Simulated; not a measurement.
# B8Ir6Sc2, a composed functional: a self-consistent calculation at fixed positions

Program: an electronic-structure code (development build), plane waves with its own PAW datasets. The cell is disordered. It was generated, and needn't be a real material.

## Input

Lengths are in Å, energies in eV and positions fractional. Keys for the starting density, mixing and convergence are left out.

```yaml
crystal:
  lattice:
    - [5.662861, 0.888112, 0.252381]
    - [0.596847, 5.498316, 0.384967]
    - [-0.843671, 0.245114, 6.398618]
  atoms:
    - { symbol: B, position: [0.572089, 0.383539, 0.978369] }
    - { symbol: B, position: [0.763514, 0.534277, 0.428618] }
    - { symbol: B, position: [0.45078, 0.272747, 0.532129] }
    - { symbol: B, position: [0.864497, 0.31089, 0.689399] }
    - { symbol: B, position: [0.86129, 0.691388, 0.650884] }
    - { symbol: B, position: [0.159324, 0.442021, 0.649075] }
    - { symbol: Ir, position: [0.47342, 0.877976, 0.303027] }
    - { symbol: Ir, position: [0.508304, 0.609555, 0.661982] }
    - { symbol: Ir, position: [0.286202, 0.180538, 0.968847] }
    - { symbol: Ir, position: [0.198387, 0.045957, 0.606644] }
    - { symbol: Ir, position: [0.671436, 0.818433, 0.960955] }
    - { symbol: Ir, position: [0.717132, 0.199896, 0.299231] }
    - { symbol: Sc, position: [0.161445, 0.699474, 0.924473] }
    - { symbol: Sc, position: [0.056162, 0.742186, 0.345302] }
    - { symbol: B, position: [0.901285, 0.207933, 0.011843] }
    - { symbol: B, position: [0.737912, 0.038164, 0.651409] }
kpoints:
  mp_grid: { grid: [3, 4, 3], shift: [0.5, 0.5, 0.0] }
magnetization:
  spin_polarized: false
scf:
  occupations: { method: fermi_dirac }
  lower_state_search: "off"
hamiltonian:
  pseudopotentials: { kind: paw }
  xc: { exchange: b88, correlation: pbe }
basis:
  ecutwfc: 420
```

## Result

- Free energy: -77377.8338 eV per cell, -4836.1146 eV per atom (its zero depends on the PAW datasets)
- Energy extrapolated to zero smearing: -77377.6958 eV per cell
- Valence electrons: 148
- k-points at the start of the run: 18
- Spin: not polarised

Electrons near each atom are the smooth valence density's integral over a sphere (radii in Å: B 1.15, Ir 1.40, Sc 1.40). The spheres may overlap, only waves up to 11 Å⁻¹ are summed, and the values aren't ionic charges.

| Atom | Electrons |
|---|---|
| B 1 | 2.86 |
| B 2 | 3.11 |
| B 3 | 2.96 |
| B 4 | 2.97 |
| B 5 | 3.17 |
| B 6 | 3.06 |
| Ir 7 | 16.25 |
| Ir 8 | 16.57 |
| Ir 9 | 16.23 |
| Ir 10 | 16.31 |
| Ir 11 | 16.07 |
| Ir 12 | 16.25 |
| Sc 13 | 9.92 |
| Sc 14 | 9.87 |
| B 15 | 2.72 |
| B 16 | 2.90 |

Long-wave Fourier components of the smooth valence density, as its integral over the cell times exp(-iG·r), in electrons:

| h k l | d, Å | Re | Im |
|---|---|---|---|
| 0 0 1 | 6.393 | -1.80 | 4.63 |
| 1 0 0 | 5.504 | -21.6 | -5.41 |
| 0 1 0 | 5.312 | 20.6 | 11.9 |
| 1 1 0 | 4.479 | -4.24 | -14.0 |
| 1 0 -1 | 4.413 | -16.9 | -2.63 |
| 0 1 1 | 4.345 | -2.02 | -12.5 |
| 1 0 1 | 3.965 | 14.1 | 1.36 |
| 0 1 -1 | 3.868 | 4.87 | 11.9 |
| 1 1 1 | 3.688 | -8.55 | 8.94 |
| 1 1 -1 | 3.649 | -32.0 | 11.8 |
| 1 -1 0 | 3.389 | 0.53 | -1.98 |
| 0 0 2 | 3.197 | 3.89 | 9.24 |
| 1 -1 -1 | 3.187 | 6.82 | -23.4 |
| 1 0 -2 | 2.904 | 12.2 | -13.4 |

This state isn't known to be the ground state.
